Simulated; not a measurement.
# Ti4AlCo3Sn4, r2SCAN: a self-consistent calculation at fixed positions

Program: an electronic-structure code (development build), plane waves with its own PAW datasets. The cell is a crystal's, with a point defect. It was generated, and needn't be a real material.

## Input

Lengths are in Å, energies in eV and positions fractional. Keys for the starting density, mixing and convergence are left out.

```yaml
crystal:
  lattice:
    - [-5.855791, 0.034588, 0.136962]
    - [-0.136962, -0.018782, 5.750051]
    - [2.824827, 5.770918, 2.787762]
  atoms:
    - { symbol: Ti, position: [0.871578, 0.13231, 0.239536] }
    - { symbol: Ti, position: [0.367149, 0.617743, 0.246411] }
    - { symbol: Ti, position: [0.623363, 0.848905, 0.755034] }
    - { symbol: Ti, position: [0.102752, 0.395823, 0.716942] }
    - { symbol: Al, position: [0.994747, 0.990875, 0.9839] }
    - { symbol: Co, position: [0.472774, 0.500547, 0.978989] }
    - { symbol: Co, position: [0.769275, 0.729972, 0.512488] }
    - { symbol: Co, position: [0.243594, 0.257086, 0.499742] }
    - { symbol: Sn, position: [0.742247, 0.246025, 0.478616] }
    - { symbol: Sn, position: [0.242065, 0.743449, 0.521679] }
    - { symbol: Sn, position: [0.993944, 0.471506, 0.001337] }
    - { symbol: Sn, position: [0.518766, 0.979887, 0.031646] }
kpoints:
  mp_grid: { grid: [4, 4, 3], shift: [0.0, 0.0, 0.0] }
magnetization:
  spin_polarized: false
scf:
  occupations: { method: fermi_dirac }
  lower_state_search: "off"
hamiltonian:
  pseudopotentials: { kind: paw }
  xc: r2scan
basis:
  ecutwfc: 500
```

## Result

- Free energy: -50099.5206 eV per cell, -4174.9600 eV per atom (its zero depends on the PAW datasets)
- Energy extrapolated to zero smearing: -50099.4008 eV per cell
- Valence electrons: 158
- k-points at the start of the run: 26
- Spin: not polarised

Electrons near each atom are the smooth valence density's integral over a sphere (radii in Å: Ti 1.40, Al 1.40, Co 1.39, Sn 1.40). The spheres may overlap, only waves up to 11 Å⁻¹ are summed, and the values aren't ionic charges.

| Atom | Electrons |
|---|---|
| Ti 1 | 11.67 |
| Ti 2 | 11.44 |
| Ti 3 | 11.44 |
| Ti 4 | 11.74 |
| Al 5 | 2.47 |
| Co 6 | 16.87 |
| Co 7 | 16.95 |
| Co 8 | 16.80 |
| Sn 9 | 12.72 |
| Sn 10 | 12.81 |
| Sn 11 | 12.80 |
| Sn 12 | 12.68 |

Long-wave Fourier components of the smooth valence density, as its integral over the cell times exp(-iG·r), in electrons:

| h k l | d, Å | Re | Im |
|---|---|---|---|
| 0 0 1 | 5.797 | -14.6 | 0.83 |
| 1 0 0 | 5.249 | -9.66 | -0.06 |
| 1 0 -1 | 5.198 | -18.1 | 0.03 |
| 0 1 0 | 5.162 | -18.9 | 0.83 |
| 0 1 1 | 5.134 | -15.4 | -4.64 |
| 1 1 0 | 4.200 | -13.0 | 0.90 |
| 1 -1 -1 | 4.006 | -13.0 | 3.43 |
| 1 1 1 | 3.407 | 8.97 | -30.3 |
| 1 1 -1 | 3.395 | 5.69 | 27.8 |
| 1 -1 0 | 3.316 | 3.29 | 34.4 |
| 1 -1 -2 | 3.276 | 3.15 | -33.1 |
| 1 0 1 | 3.243 | -14.5 | 1.25 |
| 0 1 -1 | 3.217 | -2.95 | 5.26 |
| 1 0 -2 | 3.207 | -5.87 | 1.79 |

This state isn't known to be the ground state.
